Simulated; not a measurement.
# Sn2Y2I2, LDA with spin-orbit coupling: a self-consistent calculation at fixed positions

Program: an electronic-structure code (development build), plane waves with its own PAW datasets. The cell is a known structure type with other elements put in, at an estimated volume. It was generated, and needn't be a real material.

## Input

Lengths are in Å, energies in eV and positions fractional. Keys for the starting density, mixing and convergence are left out.

```yaml
crystal:
  lattice:
    - [2.591492, 4.488595, 0.0]
    - [-2.591492, 4.488595, 0.0]
    - [0.0, 0.0, 8.243354]
  atoms:
    - { symbol: Sn, position: [0.6667, 0.6666, 0.47249] }
    - { symbol: Sn, position: [0.3334, 0.3333, 0.97249] }
    - { symbol: "Y", position: [0.0, 0.0, 0.2498] }
    - { symbol: "Y", position: [0.0, 0.0, 0.7498] }
    - { symbol: I, position: [0.6667, 0.6666, 0.07] }
    - { symbol: I, position: [0.3334, 0.3333, 0.57] }
kpoints:
  mp_grid: { grid: [4, 4, 3], shift: [0.0, 0.0, 0.5] }
magnetization:
  noncollinear: true
  spin_orbit: true
scf:
  occupations: { method: fermi_dirac }
hamiltonian:
  pseudopotentials: { kind: paw_fr }
  xc: lda
basis:
  ecutwfc: 420
```

## Result

- Free energy: -33973.5241 eV per cell, -5662.2540 eV per atom (its zero depends on the PAW datasets)
- Energy extrapolated to zero smearing: -33973.4418 eV per cell
- Valence electrons: 84
- k-points at the start of the run: 17
- Spin: spinor wavefunctions, with every site's spin moment under 0.01 μB

Electrons near each atom are the smooth valence density's integral over a sphere (radii in Å: Sn 1.40, Y 1.40, I 1.40). The spheres may overlap, only waves up to 11 Å⁻¹ are summed, and the values aren't ionic charges.

| Atom | Electrons |
|---|---|
| Sn 1 | 12.24 |
| Sn 2 | 12.24 |
| Y 3 | 8.73 |
| Y 4 | 8.73 |
| I 5 | 15.08 |
| I 6 | 15.08 |

Long-wave Fourier components of the smooth valence density, as its integral over the cell times exp(-iG·r), in electrons:

| h k l | d, Å | Re | Im |
|---|---|---|---|
| 0 1 0 | 4.489 | -8.96 | -0.01 |
| 1 0 0 | 4.489 | -8.96 | 0.01 |
| 1 1 0 | 4.489 | -8.94 | 0.00 |
| 0 0 2 | 4.122 | 21.4 | -12.5 |
| 0 1 1 | 3.942 | 12.0 | 2.19 |
| 0 1 -1 | 3.942 | -12.0 | 2.19 |
| 1 0 1 | 3.942 | 12.0 | 2.19 |
| 1 0 -1 | 3.942 | -12.0 | 2.19 |
| 1 1 1 | 3.942 | -12.0 | -2.19 |
| 1 1 -1 | 3.942 | 12.0 | -2.19 |
| 0 1 2 | 3.036 | -24.6 | 5.01 |
| 0 1 -2 | 3.036 | -24.6 | -5.02 |
| 1 0 2 | 3.036 | -24.6 | 5.02 |
| 1 0 -2 | 3.036 | -24.6 | -5.01 |

This state isn't known to be the ground state.
